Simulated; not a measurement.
# Rb2Te2Au2, LDA: a self-consistent calculation at fixed positions

Program: an electronic-structure code (development build), plane waves with its own PAW datasets. The cell matches entry 1510282 of the Crystallography Open Database, at 0.979 times its volume per atom.

## Input

Lengths are in Å, energies in eV and positions fractional. Keys for the starting density, mixing and convergence are left out.

```yaml
crystal:
  lattice:
    - [4.64751, 0.0, 0.0]
    - [-2.323755, 4.024863, 0.0]
    - [0.0, 0.0, 10.301652]
  atoms:
    - { symbol: Rb, position: [0.0, 0.0, 0.0] }
    - { symbol: Rb, position: [0.0, 0.0, 0.5] }
    - { symbol: Te, position: [0.3333, 0.6667, 0.75] }
    - { symbol: Te, position: [0.6666, 0.3333, 0.25] }
    - { symbol: Au, position: [0.3333, 0.6667, 0.25] }
    - { symbol: Au, position: [0.6666, 0.3333, 0.75] }
kpoints:
  mp_grid: { grid: [5, 5, 2], shift: [0.0, 0.0, 0.0] }
magnetization:
  spin_polarized: false
scf:
  occupations: { method: fermi_dirac }
  lower_state_search: "off"
hamiltonian:
  pseudopotentials: { kind: paw }
  xc: lda
basis:
  ecutwfc: 420
```

## Result

- Free energy: -45729.6120 eV per cell, -7621.6020 eV per atom (its zero depends on the PAW datasets)
- Energy extrapolated to zero smearing: -45729.6012 eV per cell
- Valence electrons: 88
- k-points at the start of the run: 18
- Spin: not polarised

Electrons near each atom are the smooth valence density's integral over a sphere (radii in Å: Rb 1.40, Te 1.40, Au 1.40). The spheres may overlap, only waves up to 11 Å⁻¹ are summed, and the values aren't ionic charges.

| Atom | Electrons |
|---|---|
| Rb 1 | 7.46 |
| Rb 2 | 7.46 |
| Te 3 | 14.21 |
| Te 4 | 14.21 |
| Au 5 | 17.90 |
| Au 6 | 17.90 |

Long-wave Fourier components of the smooth valence density, as the integral over the cell of the density times exp(-iG·r), in electrons:

| h k l | d, Å | Re | Im |
|---|---|---|---|
| 0 0 2 | 5.151 | -44.9 | 0.00 |
| 0 1 0 | 4.025 | -14.8 | 0.00 |
| 1 0 0 | 4.025 | -14.8 | -0.01 |
| 1 -1 0 | 4.025 | -14.8 | -0.01 |
| 0 1 1 | 3.749 | 4.63 | 0.00 |
| 0 1 -1 | 3.749 | -4.63 | 0.00 |
| 1 0 1 | 3.749 | -4.63 | 0.00 |
| 1 0 -1 | 3.749 | 4.63 | 0.00 |
| 1 -1 1 | 3.749 | 4.63 | 0.00 |
| 1 -1 -1 | 3.749 | -4.63 | 0.00 |
| 0 1 2 | 3.171 | 31.0 | 0.00 |
| 0 1 -2 | 3.171 | 31.0 | 0.00 |
| 1 0 2 | 3.171 | 31.0 | 0.01 |
| 1 0 -2 | 3.171 | 31.0 | 0.01 |

This state isn't known to be the ground state.
